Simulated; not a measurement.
# Ti4O12Ba4, r2SCAN +U: a self-consistent calculation at fixed positions

Program: an electronic-structure code (development build), plane waves with its own PAW datasets. The cell is a crystal's, with a point defect. It was generated, and needn't be a real material.

## Input

Lengths are in Å, energies in eV and positions fractional. Keys for the starting density, mixing and convergence are left out.

```yaml
crystal:
  lattice:
    - [3.96808239, 3.96808239, 0.0]
    - [-3.96808239, 3.96808239, 0.0]
    - [0.0, 0.0, 7.93616478]
  atoms:
    - { symbol: Ti, position: [0.0, 0.0, 0.0], spin: 1.0 }
    - { symbol: Ti, position: [0.0, 0.0, 0.5] }
    - { symbol: Ti, position: [0.5, 0.5, 0.0] }
    - { symbol: Ti, position: [0.5, 0.5, 0.5] }
    - { symbol: O, position: [0.264599531, 0.735400469, 0.0] }
    - { symbol: O, position: [0.25, 0.75, 0.5] }
    - { symbol: O, position: [0.735400469, 0.264599531, 0.0] }
    - { symbol: O, position: [0.75, 0.25, 0.5] }
    - { symbol: O, position: [0.264599531, 0.264599531, 0.0] }
    - { symbol: O, position: [0.25, 0.25, 0.5] }
    - { symbol: O, position: [0.735400469, 0.735400469, 0.0] }
    - { symbol: O, position: [0.75, 0.75, 0.5] }
    - { symbol: O, position: [0.0, 0.0, 0.264599531] }
    - { symbol: O, position: [0.0, 0.0, 0.735400469] }
    - { symbol: O, position: [0.5, 0.5, 0.25] }
    - { symbol: O, position: [0.5, 0.5, 0.75] }
    - { symbol: Ba, position: [0.5, 0.0, 0.25] }
    - { symbol: Ba, position: [0.5, 0.0, 0.75] }
    - { symbol: Ba, position: [0.0, 0.5, 0.25] }
    - { symbol: Ba, position: [0.0, 0.5, 0.75] }
kpoints:
  mp_grid: { grid: [3, 3, 3], shift: [0.5, 0.5, 0.0] }
magnetization:
  spin_polarized: true
scf:
  occupations: { method: fermi_dirac, width: 0.0627 }
hamiltonian:
  pseudopotentials: { kind: paw }
  xc: r2scan
  hubbard:
    projectors: all-electron-ortho-atomic
    sites: [{ species: Ti, l: d, u_eff: 5.37 }]
basis:
  ecutwfc: 500
total_charge: -1
```

## Result

- Free energy: -40704.0109 eV per cell, -2035.2005 eV per atom (its zero depends on the PAW datasets)
- Energy extrapolated to zero smearing: -40704.0109 eV per cell
- Valence electrons: 161
- k-points at the start of the run: 14 (the crystal's symmetry wasn't imposed)
- Spin: collinear
- Total spin moment of the cell: about 1.0 μB

Electrons near each atom are the smooth valence density's integral over a sphere (radii in Å: Ti 1.40, O 0.95, Ba 1.40). The spheres may overlap, only waves up to 11 Å⁻¹ are summed, and the values aren't ionic charges. The spin moments are the program's own, from other spheres that don't overlap.

| Atom | Electrons | Spin moment, μB |
|---|---|---|
| Ti 1 | 11.12 | 0.75 |
| Ti 2 | 12.08 | 0.01 |
| Ti 3 | 12.48 | 0.01 |
| Ti 4 | 11.69 | 0.00 |
| O 5 | 5.83 | -0.01 |
| O 6 | 5.81 | 0.00 |
| O 7 | 5.83 | -0.01 |
| O 8 | 5.81 | 0.00 |
| O 9 | 5.83 | -0.01 |
| O 10 | 5.81 | 0.00 |
| O 11 | 5.83 | -0.01 |
| O 12 | 5.81 | 0.00 |
| O 13 | 5.83 | 0.00 |
| O 14 | 5.83 | 0.00 |
| O 15 | 5.81 | 0.00 |
| O 16 | 5.81 | 0.00 |
| Ba 17 | 7.48 | 0.00 |
| Ba 18 | 7.48 | 0.00 |
| Ba 19 | 7.48 | 0.00 |
| Ba 20 | 7.48 | 0.00 |

Long-wave Fourier components of the smooth valence density, as its integral over the cell times exp(-iG·r), in electrons:

| h k l | d, Å | Re | Im |
|---|---|---|---|
| 0 0 1 | 7.936 | -0.98 | 0.00 |
| 0 1 0 | 5.612 | -2.05 | 0.00 |
| 1 0 0 | 5.612 | -2.01 | 0.00 |
| 0 1 1 | 4.582 | -2.99 | 0.00 |
| 0 1 -1 | 4.582 | -2.99 | 0.00 |
| 1 0 1 | 4.582 | -2.95 | 0.00 |
| 1 0 -1 | 4.582 | -2.95 | 0.00 |
| 0 0 2 | 3.968 | 34.1 | 0.00 |
| 1 1 0 | 3.968 | 34.2 | 0.00 |
| 1 -1 0 | 3.968 | 34.2 | 0.00 |
| 1 1 1 | 3.549 | -0.63 | 0.00 |
| 1 1 -1 | 3.549 | -0.63 | 0.00 |
| 1 -1 1 | 3.549 | -0.63 | 0.00 |
| 1 -1 -1 | 3.549 | -0.63 | 0.00 |

This state isn't known to be the ground state.
